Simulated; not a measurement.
# Se4TiCe, PBE: a self-consistent calculation at fixed positions

Program: an electronic-structure code (development build), plane waves with its own PAW datasets. The cell is a known structure type with other elements put in, then strained and with its atoms displaced. It was generated, and needn't be a real material.

## Input

Lengths are in Å, energies in eV and positions fractional. Keys for the starting density, mixing and convergence are left out.

```yaml
crystal:
  lattice:
    - [6.196133, -0.007806, -0.025004]
    - [-0.004695, 3.612722, 0.041785]
    - [-0.025414, 0.07061, 6.539941]
  atoms:
    - { symbol: Se, position: [0.267176, 0.951023, 0.341929] }
    - { symbol: Se, position: [0.750957, 0.933433, 0.66862] }
    - { symbol: Ti, position: [0.010519, 0.012924, 0.004898] }
    - { symbol: Se, position: [0.238664, 0.511263, 0.829816] }
    - { symbol: Se, position: [0.734095, 0.47996, 0.187317] }
    - { symbol: Ce, position: [0.015812, 0.464612, 0.504973] }
kpoints:
  mp_grid: { grid: [3, 5, 3], shift: [0.0, 0.5, 0.0] }
magnetization:
  spin_polarized: false
scf:
  occupations: { method: fermi_dirac }
  lower_state_search: "off"
hamiltonian:
  pseudopotentials: { kind: paw }
  xc: pbe
basis:
  ecutwfc: 420
```

## Result

- Free energy: -30957.3237 eV per cell, -5159.5539 eV per atom (its zero depends on the PAW datasets)
- Energy extrapolated to zero smearing: -30957.3141 eV per cell
- Valence electrons: 88
- k-points at the start of the run: 23
- Spin: not polarised

Electrons near each atom are the smooth valence density's integral over a sphere (radii in Å: Se 1.40, Ti 1.40, Ce 1.40). The spheres may overlap, only waves up to 11 Å⁻¹ are summed, and the values aren't ionic charges.

| Atom | Electrons |
|---|---|
| Se 1 | 15.18 |
| Se 2 | 15.13 |
| Ti 3 | 10.68 |
| Se 4 | 15.18 |
| Se 5 | 14.97 |
| Ce 6 | 9.78 |

Long-wave Fourier components of the smooth valence density, as its integral over the cell times exp(-iG·r), in electrons:

| h k l | d, Å | Re | Im |
|---|---|---|---|
| 0 0 1 | 6.538 | -1.57 | -0.21 |
| 1 0 0 | 6.196 | 17.7 | -1.51 |
| 1 0 -1 | 4.515 | 1.17 | -3.71 |
| 1 0 1 | 4.480 | 3.41 | 2.83 |
| 0 1 0 | 3.612 | 0.79 | 5.93 |
| 0 0 2 | 3.269 | -12.0 | 1.47 |
| 0 1 1 | 3.192 | -11.4 | -3.75 |
| 0 1 -1 | 3.132 | -5.18 | -3.85 |
| 1 -1 0 | 3.124 | 0.99 | 1.45 |
| 1 1 0 | 3.117 | 2.75 | -2.04 |
| 2 0 0 | 3.098 | -31.8 | -3.22 |
| 1 0 -2 | 2.901 | -23.4 | -3.53 |
| 1 0 2 | 2.882 | 46.9 | -4.28 |
| 1 -1 -1 | 2.845 | 45.4 | -5.57 |

This state isn't known to be the ground state.
